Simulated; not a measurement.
# F6KTl2Mo, a composed functional: a self-consistent calculation at fixed positions

Program: an electronic-structure code (development build), plane waves with its own PAW datasets. The cell is strained, with displaced atoms. It was generated, and needn't be a real material.

## Input

Lengths are in Å, energies in eV and positions fractional. Keys for the starting density, mixing and convergence are left out.

```yaml
crystal:
  lattice:
    - [0.096783, 4.286278, 4.43876]
    - [4.505609, 0.033601, 4.501942]
    - [4.562172, 4.406022, -0.022962]
  atoms:
    - { symbol: F, position: [0.775945, 0.239689, 0.216891] }
    - { symbol: F, position: [0.225908, 0.773075, 0.226534] }
    - { symbol: F, position: [0.226106, 0.773165, 0.78523] }
    - { symbol: F, position: [0.78214, 0.230166, 0.771066] }
    - { symbol: F, position: [0.227609, 0.221687, 0.781857] }
    - { symbol: F, position: [0.784145, 0.767165, 0.227565] }
    - { symbol: K, position: [0.49681, 0.507928, 0.503282] }
    - { symbol: Tl, position: [0.25111, 0.245427, 0.253788] }
    - { symbol: Tl, position: [0.758377, 0.755492, 0.749947] }
    - { symbol: Mo, position: [0.008512, 0.999546, 0.996953] }
kpoints:
  mp_grid: { grid: [4, 4, 4], shift: [0.0, 0.0, 0.0] }
magnetization:
  spin_polarized: false
scf:
  occupations: { method: tetrahedron }
  lower_state_search: "off"
hamiltonian:
  pseudopotentials: { kind: paw }
  xc: { exchange: r2scan, correlation: pbesol }
basis:
  ecutwfc: 500
```

## Result

- Free energy: -34338.9264 eV per cell, -3433.8926 eV per atom (its zero depends on the PAW datasets)
- Valence electrons: 91
- k-points at the start of the run: 36
- Spin: not polarised

Electrons near each atom are the smooth valence density's integral over a sphere (radii in Å: F 0.96, K 1.40, Tl 1.40, Mo 1.40). The spheres may overlap, only waves up to 11 Å⁻¹ are summed, and the values aren't ionic charges.

| Atom | Electrons |
|---|---|
| F 1 | 6.75 |
| F 2 | 6.79 |
| F 3 | 6.78 |
| F 4 | 6.78 |
| F 5 | 6.77 |
| F 6 | 6.76 |
| K 7 | 7.98 |
| Tl 8 | 11.09 |
| Tl 9 | 11.09 |
| Mo 10 | 13.15 |

Long-wave Fourier components of the smooth valence density, as its integral over the cell times exp(-iG·r), in electrons:

| h k l | d, Å | Re | Im |
|---|---|---|---|
| 0 0 1 | 5.194 | 10.5 | 0.25 |
| 1 1 1 | 5.156 | 9.43 | -0.19 |
| 0 1 0 | 5.103 | 9.45 | 0.36 |
| 1 0 0 | 5.007 | 10.8 | -0.84 |
| 0 1 1 | 4.483 | 11.4 | 0.63 |
| 1 1 0 | 4.481 | 11.4 | -1.12 |
| 1 0 1 | 4.327 | 11.6 | -0.38 |
| 1 2 1 | 3.184 | 17.5 | -0.90 |
| 1 1 2 | 3.169 | 18.1 | -1.15 |
| 1 0 -1 | 3.154 | 17.9 | -0.92 |
| 0 1 -1 | 3.144 | 17.5 | -1.04 |
| 2 1 1 | 3.082 | 17.3 | -1.26 |
| 1 -1 0 | 3.060 | 16.8 | -1.47 |
| 1 2 2 | 2.723 | 1.47 | 0.85 |

This state isn't known to be the ground state.
